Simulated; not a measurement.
# Na8Sc7Se16, a composed functional: a self-consistent calculation at fixed positions

Program: an electronic-structure code (development build), plane waves with its own PAW datasets. The cell is a crystal's, with a point defect. It was generated, and needn't be a real material.

## Input

Lengths are in Å, energies in eV and positions fractional. Keys for the starting density, mixing and convergence are left out.

```yaml
crystal:
  lattice:
    - [3.964137, 2.114505, -6.885507]
    - [1.965677, 10.672944, 0.370172]
    - [9.86087, -3.5639, -0.156632]
  atoms:
    - { symbol: Na, position: [0.00236, 0.996635, 0.996064] }
    - { symbol: Na, position: [0.999592, 0.502986, 0.502941] }
    - { symbol: Na, position: [0.005693, 0.750335, 0.247228] }
    - { symbol: Na, position: [0.999487, 0.129508, 0.377764] }
    - { symbol: Na, position: [0.991964, 0.255377, 0.761764] }
    - { symbol: Na, position: [0.002639, 0.369784, 0.125658] }
    - { symbol: Na, position: [0.994937, 0.624534, 0.876389] }
    - { symbol: Na, position: [0.989759, 0.879236, 0.624127] }
    - { symbol: Sc, position: [0.50346, 0.376164, 0.135383] }
    - { symbol: Sc, position: [0.498616, 0.749364, 0.248902] }
    - { symbol: Sc, position: [0.497655, 0.00273, 0.99837] }
    - { symbol: Sc, position: [0.499091, 0.12512, 0.375917] }
    - { symbol: Sc, position: [0.500658, 0.253623, 0.746419] }
    - { symbol: Sc, position: [0.501142, 0.501427, 0.503323] }
    - { symbol: Sc, position: [0.50863, 0.619817, 0.868628] }
    - { symbol: Se, position: [0.283476, 0.859264, 0.116154] }
    - { symbol: Se, position: [0.282714, 0.238167, 0.239812] }
    - { symbol: Se, position: [0.281013, 0.367563, 0.617962] }
    - { symbol: Se, position: [0.275511, 0.617843, 0.368955] }
    - { symbol: Se, position: [0.278376, 0.737537, 0.739346] }
    - { symbol: Se, position: [0.281256, 0.989008, 0.488292] }
    - { symbol: Se, position: [0.282374, 0.115895, 0.865073] }
    - { symbol: Se, position: [0.282365, 0.490293, 0.990984] }
    - { symbol: Se, position: [0.718899, 0.504664, 0.012213] }
    - { symbol: Se, position: [0.714779, 0.891057, 0.134741] }
    - { symbol: Se, position: [0.71629, 0.013039, 0.512095] }
    - { symbol: Se, position: [0.718312, 0.2614, 0.257565] }
    - { symbol: Se, position: [0.709903, 0.388152, 0.637289] }
    - { symbol: Se, position: [0.715474, 0.632014, 0.390589] }
    - { symbol: Se, position: [0.711034, 0.76408, 0.763727] }
    - { symbol: Se, position: [0.712333, 0.137258, 0.884623] }
kpoints:
  mp_grid: { grid: [3, 2, 2], shift: [0.0, 0.5, 0.0] }
magnetization:
  spin_polarized: false
scf:
  occupations: { method: gaussian, width: 0.0288 }
  lower_state_search: "off"
hamiltonian:
  pseudopotentials: { kind: paw }
  xc:
    exchange: { pbe: { weight: 1.0, kappa: 0.457, mu: 0.1144 } }
    correlation: pbe
basis:
  ecutwfc: 420
```

## Result

- Free energy: -113098.6080 eV per cell, -3648.3422 eV per atom (its zero depends on the PAW datasets)
- Energy extrapolated to zero smearing: -113098.6044 eV per cell
- Valence electrons: 405
- k-points at the start of the run: 6
- Spin: not polarised

Electrons near each atom are the smooth valence density's integral over a sphere (radii in Å: Na 1.40, Sc 1.40, Se 1.40). The spheres may overlap, only waves up to 11 Å⁻¹ are summed, and the values aren't ionic charges.

| Atom | Electrons |
|---|---|
| Na 1 | 8.25 |
| Na 2 | 8.25 |
| Na 3 | 8.25 |
| Na 4 | 8.26 |
| Na 5 | 8.25 |
| Na 6 | 8.27 |
| Na 7 | 8.26 |
| Na 8 | 8.25 |
| Sc 9 | 9.42 |
| Sc 10 | 9.37 |
| Sc 11 | 9.41 |
| Sc 12 | 9.39 |
| Sc 13 | 9.43 |
| Sc 14 | 9.44 |
| Sc 15 | 9.41 |
| Se 16 | 15.02 |
| Se 17 | 15.03 |
| Se 18 | 15.04 |
| Se 19 | 15.03 |
| Se 20 | 14.88 |
| Se 21 | 14.90 |
| Se 22 | 14.92 |
| Se 23 | 15.00 |
| Se 24 | 15.04 |
| Se 25 | 15.03 |
| Se 26 | 14.89 |
| Se 27 | 15.05 |
| Se 28 | 15.08 |
| Se 29 | 14.92 |
| Se 30 | 14.93 |
| Se 31 | 15.03 |

Long-wave Fourier components of the smooth valence density, as its integral over the cell times exp(-iG·r), in electrons:

| h k l | d, Å | Re | Im |
|---|---|---|---|
| 0 1 0 | 9.773 | -8.39 | -8.25 |
| 0 0 1 | 9.193 | 7.03 | -5.91 |
| 0 1 -1 | 8.122 | 1.23 | 9.25 |
| 1 0 1 | 7.410 | -7.56 | 6.32 |
| 1 1 0 | 7.226 | 8.74 | 7.47 |
| 1 0 0 | 6.943 | -49.9 | 0.53 |
| 1 1 1 | 6.487 | -11.1 | -1.52 |
| 0 1 1 | 5.827 | 9.06 | -2.49 |
| 1 -1 1 | 5.455 | -1.98 | 11.4 |
| 1 1 -1 | 5.116 | 0.18 | -8.39 |
| 1 2 0 | 5.097 | -2.83 | 11.1 |
| 1 0 2 | 5.041 | 2.83 | -5.69 |
| 0 2 -1 | 5.036 | -7.61 | 6.48 |
| 0 2 0 | 4.886 | 0.96 | -7.73 |

This state isn't known to be the ground state.
